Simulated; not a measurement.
# Cl4Sb2H8P2, PBE: a self-consistent calculation at fixed positions

Program: an electronic-structure code (development build), plane waves with its own PAW datasets. The cell is a known structure type with other elements put in, then strained and with its atoms displaced. It was generated, and needn't be a real material.

## Input

Lengths are in Å, energies in eV and positions fractional. Keys for the starting density, mixing and convergence are left out.

```yaml
crystal:
  lattice:
    - [6.449678, 0.020611, -0.00597]
    - [-3.091443, 6.247527, 0.078062]
    - [-0.954853, -2.786097, 8.46931]
  atoms:
    - { symbol: Cl, position: [0.964097, 0.845214, 0.162734] }
    - { symbol: Cl, position: [0.037632, 0.156492, 0.838893] }
    - { symbol: Cl, position: [0.465754, 0.679096, 0.341276] }
    - { symbol: Cl, position: [0.533778, 0.31943, 0.657125] }
    - { symbol: Sb, position: [0.778028, 0.625897, 0.309707] }
    - { symbol: Sb, position: [0.2154, 0.371148, 0.692029] }
    - { symbol: H, position: [0.945541, 0.719721, 0.464457] }
    - { symbol: H, position: [0.05371, 0.278199, 0.534265] }
    - { symbol: P, position: [0.678019, 0.302143, 0.191242] }
    - { symbol: P, position: [0.320623, 0.695724, 0.809934] }
    - { symbol: H, position: [0.551156, 0.246574, 0.068465] }
    - { symbol: H, position: [0.453801, 0.756942, 0.935576] }
    - { symbol: H, position: [0.573823, 0.192166, 0.265484] }
    - { symbol: H, position: [0.425174, 0.806961, 0.733325] }
    - { symbol: H, position: [0.840655, 0.284564, 0.162712] }
    - { symbol: H, position: [0.159468, 0.715629, 0.829772] }
kpoints:
  mp_grid: { grid: [3, 3, 2], shift: [0.5, 0.5, 0.5] }
magnetization:
  spin_polarized: false
scf:
  occupations: { method: fermi_dirac }
  lower_state_search: "off"
hamiltonian:
  pseudopotentials: { kind: paw }
  xc: pbe
basis:
  ecutwfc: 420
```

## Result

- Free energy: -18908.5233 eV per cell, -1181.7827 eV per atom (its zero depends on the PAW datasets)
- Energy extrapolated to zero smearing: -18908.3782 eV per cell
- Valence electrons: 76
- k-points at the start of the run: 9
- Spin: not polarised

Electrons near each atom are the smooth valence density's integral over a sphere (radii in Å: Cl 1.28, Sb 1.40, H 0.66, P 1.39). The spheres may overlap, only waves up to 11 Å⁻¹ are summed, and the values aren't ionic charges.

| Atom | Electrons |
|---|---|
| Cl 1 | 6.29 |
| Cl 2 | 6.31 |
| Cl 3 | 6.31 |
| Cl 4 | 6.28 |
| Sb 5 | 14.07 |
| Sb 6 | 14.07 |
| H 7 | 0.78 |
| H 8 | 0.77 |
| P 9 | 6.48 |
| P 10 | 6.46 |
| H 11 | 0.98 |
| H 12 | 0.94 |
| H 13 | 0.97 |
| H 14 | 0.95 |
| H 15 | 0.98 |
| H 16 | 1.00 |

Long-wave Fourier components of the smooth valence density, as its integral over the cell times exp(-iG·r), in electrons:

| h k l | d, Å | Re | Im |
|---|---|---|---|
| 0 0 1 | 8.501 | -6.52 | -0.04 |
| 0 1 0 | 5.968 | -18.7 | -0.25 |
| 0 1 -1 | 5.768 | -12.3 | -0.09 |
| 1 -1 0 | 5.669 | 16.9 | 0.12 |
| 1 0 0 | 5.628 | 1.10 | 0.04 |
| 1 0 -1 | 5.301 | -24.0 | -0.66 |
| 1 -1 1 | 4.827 | -26.3 | -0.08 |
| 1 -1 -1 | 4.613 | 16.1 | 0.40 |
| 0 1 1 | 4.313 | 31.8 | 0.02 |
| 1 0 1 | 4.255 | 33.4 | 0.29 |
| 0 0 2 | 4.251 | -29.2 | 0.13 |
| 0 1 -2 | 4.092 | 29.1 | 0.35 |
| 1 0 -2 | 3.855 | 5.36 | 0.33 |
| 1 1 -1 | 3.528 | 15.4 | 0.60 |

This state isn't known to be the ground state.
